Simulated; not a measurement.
# WFeTa2O6, a composed functional: a self-consistent calculation at fixed positions

Program: an electronic-structure code (development build), plane waves with its own PAW datasets. The cell is a known structure type with other elements put in, at an estimated volume. It was generated, and needn't be a real material.

## Input

Lengths are in Å, energies in eV and positions fractional. Keys for the starting density, mixing and convergence are left out.

```yaml
crystal:
  lattice:
    - [-2.609015, 2.609015, 3.68363]
    - [2.609015, -2.609015, 3.68363]
    - [2.609015, 2.609015, -3.68363]
  atoms:
    - { symbol: W, position: [0.0, 0.0, 0.0] }
    - { symbol: Fe, position: [0.5, 0.5, 0.0] }
    - { symbol: Ta, position: [0.75, 0.25, 0.5] }
    - { symbol: Ta, position: [0.25, 0.75, 0.5] }
    - { symbol: O, position: [0.24, 0.238, 0.478] }
    - { symbol: O, position: [0.238, 0.76, 0.998] }
    - { symbol: O, position: [0.76, 0.762, 0.522] }
    - { symbol: O, position: [0.762, 0.24, 0.002] }
    - { symbol: O, position: [0.236, 0.236, 0.0] }
    - { symbol: O, position: [0.764, 0.764, 0.0] }
kpoints:
  mp_grid: { grid: [4, 4, 5], shift: [0.0, 0.0, 0.0] }
magnetization:
  spin_polarized: false
scf:
  occupations: { method: cold, width: 0.0689 }
  lower_state_search: "off"
hamiltonian:
  pseudopotentials: { kind: paw }
  xc: { exchange: b88, correlation: vwn5 }
basis:
  ecutwfc: 420
```

## Result

- Free energy: -38579.0186 eV per cell, -3857.9019 eV per atom (its zero depends on the PAW datasets)
- Energy extrapolated to zero smearing: -38579.0173 eV per cell
- Valence electrons: 92
- k-points at the start of the run: 42
- Spin: not polarised

Electrons near each atom are the smooth valence density's integral over a sphere (radii in Å: W 1.40, Fe 1.40, Ta 1.40, O 0.95). The spheres may overlap, only waves up to 11 Å⁻¹ are summed, and the values aren't ionic charges.

| Atom | Electrons |
|---|---|
| W 1 | 16.07 |
| Fe 2 | 16.92 |
| Ta 3 | 10.87 |
| Ta 4 | 10.87 |
| O 5 | 5.96 |
| O 6 | 5.96 |
| O 7 | 5.96 |
| O 8 | 5.96 |
| O 9 | 5.98 |
| O 10 | 5.98 |

Long-wave Fourier components of the smooth valence density, as its integral over the cell times exp(-iG·r), in electrons:

| h k l | d, Å | Re | Im |
|---|---|---|---|
| 1 0 -1 | 4.258 | -1.18 | 0.00 |
| 0 1 0 | 4.258 | -1.17 | 0.00 |
| 0 1 -1 | 4.258 | -1.18 | 0.00 |
| 1 0 0 | 4.258 | -1.17 | 0.00 |
| 1 -1 0 | 3.690 | 15.4 | 0.00 |
| 0 0 1 | 3.690 | 15.4 | 0.00 |
| 1 1 -1 | 3.684 | 15.5 | 0.00 |
| 1 -1 -1 | 2.609 | 19.7 | 0.00 |
| 1 -1 1 | 2.609 | 19.7 | 0.00 |
| 0 2 -1 | 2.607 | 19.7 | 0.00 |
| 1 1 0 | 2.607 | 19.7 | 0.00 |
| 1 1 -2 | 2.607 | 19.7 | 0.00 |
| 2 0 -1 | 2.607 | 19.7 | 0.00 |
| 2 -1 -1 | 2.225 | -4.65 | 0.00 |

This state isn't known to be the ground state.
